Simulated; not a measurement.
# GaMn3C, r2SCAN: a self-consistent calculation at fixed positions

Program: an electronic-structure code (development build), plane waves with its own PAW datasets. The cell is strained, with displaced atoms. It was generated, and needn't be a real material.

## Input

Lengths are in Å, energies in eV and positions fractional. Keys for the starting density, mixing and convergence are left out.

```yaml
crystal:
  lattice:
    - [3.718651, -0.004072, -0.06353]
    - [-0.004072, 3.898736, 0.10224]
    - [-0.06353, 0.10224, 4.075333]
  atoms:
    - { symbol: Ga, position: [0.973285, 0.021886, 0.975885] }
    - { symbol: Mn, position: [0.973146, 0.523194, 0.476567] }
    - { symbol: Mn, position: [0.499572, 0.999732, 0.497391] }
    - { symbol: Mn, position: [0.472781, 0.514854, 0.991889] }
    - { symbol: C, position: [0.446446, 0.488031, 0.455521] }
kpoints:
  mp_grid: { grid: [5, 5, 5], shift: [0.5, 0.0, 0.0] }
magnetization:
  spin_polarized: false
scf:
  occupations: { method: fermi_dirac }
  lower_state_search: "off"
hamiltonian:
  pseudopotentials: { kind: paw }
  xc: r2scan
basis:
  ecutwfc: 500
```

## Result

- Free energy: -15751.8784 eV per cell, -3150.3757 eV per atom (its zero depends on the PAW datasets)
- Energy extrapolated to zero smearing: -15751.7509 eV per cell
- Valence electrons: 62
- k-points at the start of the run: 63
- Spin: not polarised

Electrons near each atom are the smooth valence density's integral over a sphere (radii in Å: Ga 1.40, Mn 1.40, C 1.06). The spheres may overlap, only waves up to 11 Å⁻¹ are summed, and the values aren't ionic charges.

| Atom | Electrons |
|---|---|
| Ga 1 | 12.14 |
| Mn 2 | 15.27 |
| Mn 3 | 15.01 |
| Mn 4 | 14.90 |
| C 5 | 4.33 |

Long-wave Fourier components of the smooth valence density, as its integral over the cell times exp(-iG·r), in electrons:

| h k l | d, Å | Re | Im |
|---|---|---|---|
| 0 0 1 | 4.070 | -4.54 | -0.61 |
| 0 1 0 | 3.895 | -4.45 | 1.25 |
| 1 0 0 | 3.717 | -4.38 | 0.70 |
| 0 1 1 | 2.889 | 0.85 | 1.22 |
| 1 0 -1 | 2.790 | 1.03 | -1.29 |
| 0 1 -1 | 2.744 | 0.22 | -4.22 |
| 1 0 1 | 2.701 | 0.81 | -1.05 |
| 1 -1 0 | 2.690 | 0.59 | 2.66 |
| 1 1 0 | 2.688 | 0.70 | 1.62 |
| 1 -1 -1 | 2.308 | 31.2 | 4.31 |
| 1 1 1 | 2.255 | 31.1 | 2.97 |
| 1 1 -1 | 2.231 | 30.7 | -2.02 |
| 1 -1 1 | 2.186 | 28.4 | 8.73 |
| 0 0 2 | 2.035 | 30.3 | 6.01 |

This state isn't known to be the ground state.
